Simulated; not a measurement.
# SeHo, HSE06: a self-consistent calculation at fixed positions

Program: an electronic-structure code (development build), plane waves with its own PAW datasets. The cell is a known structure type with other elements put in, at an estimated volume. It was generated, and needn't be a real material.

## Input

Lengths are in Å, energies in eV and positions fractional. Keys for the starting density, mixing and convergence are left out.

```yaml
crystal:
  lattice:
    - [0.0, 2.879854, 2.879854]
    - [2.879854, 0.0, 2.879854]
    - [2.879854, 2.879854, 0.0]
  atoms:
    - { symbol: Se, position: [0.5, 0.5, 0.5], spin: 0.0 }
    - { symbol: Ho, position: [0.0, 0.0, 0.0], spin: 4.0 }
kpoints:
  mp_grid: { grid: [5, 5, 5], shift: [0, 0, 0] }
magnetization:
  spin_polarized: true
scf:
  occupations: { method: methfessel_paxton, width: 0.0766 }
hamiltonian:
  pseudopotentials: { kind: paw }
  xc: hse06
basis:
  ecutwfc: 420
```

## Result

- Free energy: -16794.1794 eV per cell, -8397.0897 eV per atom (its zero depends on the PAW datasets)
- Energy extrapolated to zero smearing: -16794.1796 eV per cell
- Valence electrons: 37
- k-points at the start of the run: 10
- Spin: collinear
- Total spin moment of the cell: about 3.9 μB

Electrons near each atom are the smooth valence density's integral over a sphere (radii in Å: Se 1.40, Ho 1.40). The spheres may overlap, only waves up to 11 Å⁻¹ are summed, and the values aren't ionic charges. The spin moments are the program's own, from other spheres that don't overlap.

| Atom | Electrons | Spin moment, μB |
|---|---|---|
| Se 1 | 15.22 | -0.03 |
| Ho 2 | 18.72 | 3.95 |

Long-wave Fourier components of the smooth valence density, as its integral over the cell times exp(-iG·r), in electrons:

| h k l | d, Å | Re | Im |
|---|---|---|---|
| 0 0 1 | 3.325 | 2.67 | 0.00 |
| 0 1 0 | 3.325 | 2.67 | 0.00 |
| 1 0 0 | 3.325 | 2.67 | 0.00 |
| 1 1 1 | 3.325 | 2.67 | 0.00 |
| 0 1 1 | 2.880 | 23.6 | 0.00 |
| 1 0 1 | 2.880 | 23.6 | 0.00 |
| 1 1 0 | 2.880 | 23.6 | 0.00 |
| 0 1 -1 | 2.036 | 17.4 | 0.00 |
| 1 0 -1 | 2.036 | 17.4 | 0.00 |
| 1 1 2 | 2.036 | 17.4 | 0.00 |
| 1 2 1 | 2.036 | 17.4 | 0.00 |
| 1 -1 0 | 2.036 | 17.4 | 0.00 |
| 2 1 1 | 2.036 | 17.4 | 0.00 |
| 0 1 2 | 1.737 | 1.03 | 0.00 |

This state isn't known to be the ground state. A hybrid can settle in a wrong state on a partly filled d or f shell, so these values are doubtful.
